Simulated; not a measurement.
# O2GaRb, a composed functional: a self-consistent calculation at fixed positions

Program: an electronic-structure code (development build), plane waves with its own PAW datasets. The cell is a known structure type with other elements put in, at an estimated volume, with no exact symmetry. It was generated, and needn't be a real material.

## Input

Lengths are in Å, energies in eV and positions fractional. Keys for the starting density, mixing and convergence are left out.

```yaml
crystal:
  lattice:
    - [3.43681841, -0.0237192, 0.02195578]
    - [-1.73895029, 3.0340799, 0.01408616]
    - [-1.68410286, 1.07351485, 6.40142214]
  atoms:
    - { symbol: O, position: [0.192364, 0.760942, 0.668319] }
    - { symbol: O, position: [0.824897, 0.276553, 0.336965] }
    - { symbol: Ga, position: [0.505178, 0.48, 0.509067] }
    - { symbol: Rb, position: [0.045726, 0.016647, 0.998556] }
kpoints:
  mp_grid: { grid: [6, 6, 3], shift: [0.0, 0.0, 0.0] }
magnetization:
  spin_polarized: false
scf:
  occupations: { method: fermi_dirac }
  lower_state_search: "off"
hamiltonian:
  pseudopotentials: { kind: paw }
  xc: { exchange: { rpw86: 0.69, slater: 0.31 }, correlation: pbe }
basis:
  ecutwfc: 420
```

## Result

- Free energy: -8150.1336 eV per cell, -2037.5334 eV per atom (its zero depends on the PAW datasets)
- Energy extrapolated to zero smearing: -8150.1331 eV per cell
- Valence electrons: 34
- k-points at the start of the run: 56
- Spin: not polarised

Electrons near each atom are the smooth valence density's integral over a sphere (radii in Å: O 0.95, Ga 1.40, Rb 1.40). The spheres may overlap, only waves up to 11 Å⁻¹ are summed, and the values aren't ionic charges.

| Atom | Electrons |
|---|---|
| O 1 | 5.51 |
| O 2 | 5.49 |
| Ga 3 | 11.71 |
| Rb 4 | 7.49 |

Long-wave Fourier components of the smooth valence density, as the integral over the cell of the density times exp(-iG·r), in electrons:

| h k l | d, Å | Re | Im |
|---|---|---|---|
| 0 0 1 | 6.403 | -10.2 | 0.81 |
| 0 0 2 | 3.201 | 9.01 | -0.80 |
| 0 1 0 | 2.977 | -5.18 | -1.48 |
| 1 -1 -1 | 2.968 | -3.37 | 0.22 |
| 1 0 0 | 2.943 | -1.33 | -1.07 |
| 0 1 1 | 2.896 | 5.41 | 1.21 |
| 1 -1 0 | 2.870 | 4.34 | -2.61 |
| 1 0 -1 | 2.822 | 3.75 | -0.58 |
| 1 0 1 | 2.548 | 16.0 | -1.96 |
| 1 -1 -2 | 2.544 | 17.4 | -0.41 |
| 0 1 -1 | 2.538 | 18.2 | 0.41 |
| 0 1 2 | 2.395 | 1.49 | -1.35 |
| 1 -1 1 | 2.370 | 0.79 | 1.46 |
| 1 0 -2 | 2.328 | -0.89 | -1.54 |

This state isn't known to be the ground state.
